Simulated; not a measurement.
# HfCa2F6, a composed functional: a self-consistent calculation at fixed positions

Program: an electronic-structure code (development build), plane waves with its own PAW datasets. The cell is a known structure type with other elements put in, at an estimated volume. It was generated, and needn't be a real material.

## Input

Lengths are in Å, energies in eV and positions fractional. Keys for the starting density, mixing and convergence are left out.

```yaml
crystal:
  lattice:
    - [2.965486, 5.136369, 0.0]
    - [-2.965486, 5.136369, 0.0]
    - [0.0, 0.0, 4.640822]
  atoms:
    - { symbol: Hf, position: [0.0, 0.0, 0.0] }
    - { symbol: Ca, position: [0.3333, 0.3334, 0.692] }
    - { symbol: Ca, position: [0.6667, 0.6666, 0.308] }
    - { symbol: F, position: [0.16, 0.68, 0.198] }
    - { symbol: F, position: [0.16, 0.16, 0.198] }
    - { symbol: F, position: [0.68, 0.16, 0.198] }
    - { symbol: F, position: [0.84, 0.32, 0.802] }
    - { symbol: F, position: [0.32, 0.84, 0.802] }
    - { symbol: F, position: [0.84, 0.84, 0.802] }
kpoints:
  mp_grid: { grid: [2, 2, 3], shift: [0, 0, 0] }
magnetization:
  spin_polarized: false
scf:
  occupations: { method: fermi_dirac }
hamiltonian:
  pseudopotentials: { kind: paw }
  xc:
    exchange: hjs_pbesol
    correlation: pbesol
    exx: { coeff: 0.26, omega: 0.23 }
total_charge: 1
basis:
  ecutwfc: 420
```

## Result

The hybrid ran on the mesh above. Its free energy and density were then corrected to a 4×4×4 mesh, by adding the change that a PBEsol run showed between the two meshes.

- Free energy: -24070.4451 eV per cell, -2674.4939 eV per atom (its zero depends on the PAW datasets)
- Valence electrons: 87
- k-points at the start of the run: 6
- Spin: not polarised

Electrons near each atom are the smooth valence density's integral over a sphere (radii in Å: Hf 1.40, Ca 1.40, F 0.96). The spheres may overlap, only waves up to 11 Å⁻¹ are summed, and the values aren't ionic charges.

| Atom | Electrons |
|---|---|
| Hf 1 | 25.61 |
| Ca 2 | 8.10 |
| Ca 3 | 8.10 |
| F 4 | 6.81 |
| F 5 | 6.81 |
| F 6 | 6.81 |
| F 7 | 6.81 |
| F 8 | 6.81 |
| F 9 | 6.81 |

Long-wave Fourier components of the smooth valence density, as its integral over the cell times exp(-iG·r), in electrons:

| h k l | d, Å | Re | Im |
|---|---|---|---|
| 0 1 0 | 5.136 | 22.8 | 0.00 |
| 1 0 0 | 5.136 | 22.8 | 0.00 |
| 1 1 0 | 5.136 | 22.8 | 0.00 |
| 0 0 1 | 4.641 | 28.4 | 0.00 |
| 0 1 1 | 3.443 | 24.5 | 0.00 |
| 0 1 -1 | 3.443 | 22.2 | 0.00 |
| 1 0 1 | 3.443 | 24.5 | 0.00 |
| 1 0 -1 | 3.443 | 22.2 | 0.00 |
| 1 1 1 | 3.443 | 22.2 | 0.00 |
| 1 1 -1 | 3.443 | 24.5 | 0.00 |
| 1 2 0 | 2.966 | 17.3 | 0.00 |
| 1 -1 0 | 2.966 | 17.3 | 0.00 |
| 2 1 0 | 2.966 | 17.3 | 0.00 |
| 0 2 0 | 2.568 | -4.25 | 0.00 |

This state isn't known to be the ground state.
